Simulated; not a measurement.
# Eu2Ge2SmCdS8, r2SCAN: a self-consistent calculation at fixed positions

Program: an electronic-structure code (development build), plane waves with its own PAW datasets. The cell is a crystal's, with a point defect. It was generated, and needn't be a real material.

## Input

Lengths are in Å, energies in eV and positions fractional. Keys for the starting density, mixing and convergence are left out.

```yaml
crystal:
  lattice:
    - [-10.396925, 0.609829, -0.466979]
    - [0.448497, -5.075714, 3.092317]
    - [-0.155966, 5.307751, 3.459468]
  atoms:
    - { symbol: Eu, position: [0.988215, 0.979647, 0.021087] }
    - { symbol: Eu, position: [0.509474, 0.985542, 0.991914] }
    - { symbol: Ge, position: [0.73491, 0.743717, 0.281005] }
    - { symbol: Ge, position: [0.245318, 0.293868, 0.698288] }
    - { symbol: Sm, position: [0.739494, 0.382456, 0.703997] }
    - { symbol: Cd, position: [0.232099, 0.722995, 0.391052] }
    - { symbol: S, position: [0.916838, 0.525763, 0.076898] }
    - { symbol: S, position: [0.09475, 0.076804, 0.515534] }
    - { symbol: S, position: [0.582116, 0.511368, 0.057174] }
    - { symbol: S, position: [0.422681, 0.094182, 0.535865] }
    - { symbol: S, position: [0.73859, 0.063174, 0.262275] }
    - { symbol: S, position: [0.270941, 0.286155, 0.053283] }
    - { symbol: S, position: [0.750484, 0.797518, 0.720023] }
    - { symbol: S, position: [0.250833, 0.690148, 0.813747] }
kpoints:
  mp_grid: { grid: [2, 4, 3], shift: [0.5, 0.0, 0.5] }
magnetization:
  spin_polarized: false
scf:
  occupations: { method: gaussian, width: 0.2154 }
  lower_state_search: standard
hamiltonian:
  pseudopotentials: { kind: paw }
  xc: r2scan
total_charge: -1
basis:
  ecutwfc: 500
```

## Result

- Free energy: -49924.7809 eV per cell, -3566.0558 eV per atom (its zero depends on the PAW datasets)
- Energy extrapolated to zero smearing: -49924.6082 eV per cell
- Valence electrons: 147
- k-points at the start of the run: 12
- Spin: not polarised

Electrons near each atom are the smooth valence density's integral over a sphere (radii in Å: Eu 1.40, Ge 1.40, Sm 1.40, Cd 1.40, S 1.32). The spheres may overlap, only waves up to 11 Å⁻¹ are summed, and the values aren't ionic charges.

| Atom | Electrons |
|---|---|
| Eu 1 | 14.71 |
| Eu 2 | 14.72 |
| Ge 3 | 13.73 |
| Ge 4 | 13.79 |
| Sm 5 | 13.95 |
| Cd 6 | 18.68 |
| S 7 | 5.37 |
| S 8 | 5.69 |
| S 9 | 5.62 |
| S 10 | 5.35 |
| S 11 | 5.84 |
| S 12 | 5.36 |
| S 13 | 5.48 |
| S 14 | 5.45 |

Long-wave Fourier components of the smooth valence density, as its integral over the cell times exp(-iG·r), in electrons:

| h k l | d, Å | Re | Im |
|---|---|---|---|
| 1 0 0 | 10.309 | -1.22 | -2.11 |
| 0 0 1 | 5.715 | 8.85 | 0.16 |
| 0 1 0 | 5.322 | 12.5 | 10.8 |
| 2 0 0 | 5.154 | -35.5 | -7.76 |
| 0 1 -1 | 5.153 | -17.1 | 5.76 |
| 1 0 -1 | 5.034 | -7.48 | 17.8 |
| 1 -1 0 | 5.027 | 4.28 | -5.17 |
| 1 0 1 | 4.964 | 3.89 | 10.9 |
| 1 -1 1 | 4.851 | 16.7 | 3.67 |
| 1 1 0 | 4.479 | -4.08 | 0.99 |
| 1 1 -1 | 4.401 | -16.2 | 5.53 |
| 2 -1 0 | 3.994 | 29.8 | 10.2 |
| 2 -1 1 | 3.888 | 40.0 | 2.73 |
| 2 0 -1 | 3.860 | 41.6 | 9.81 |

This state isn't known to be the ground state.
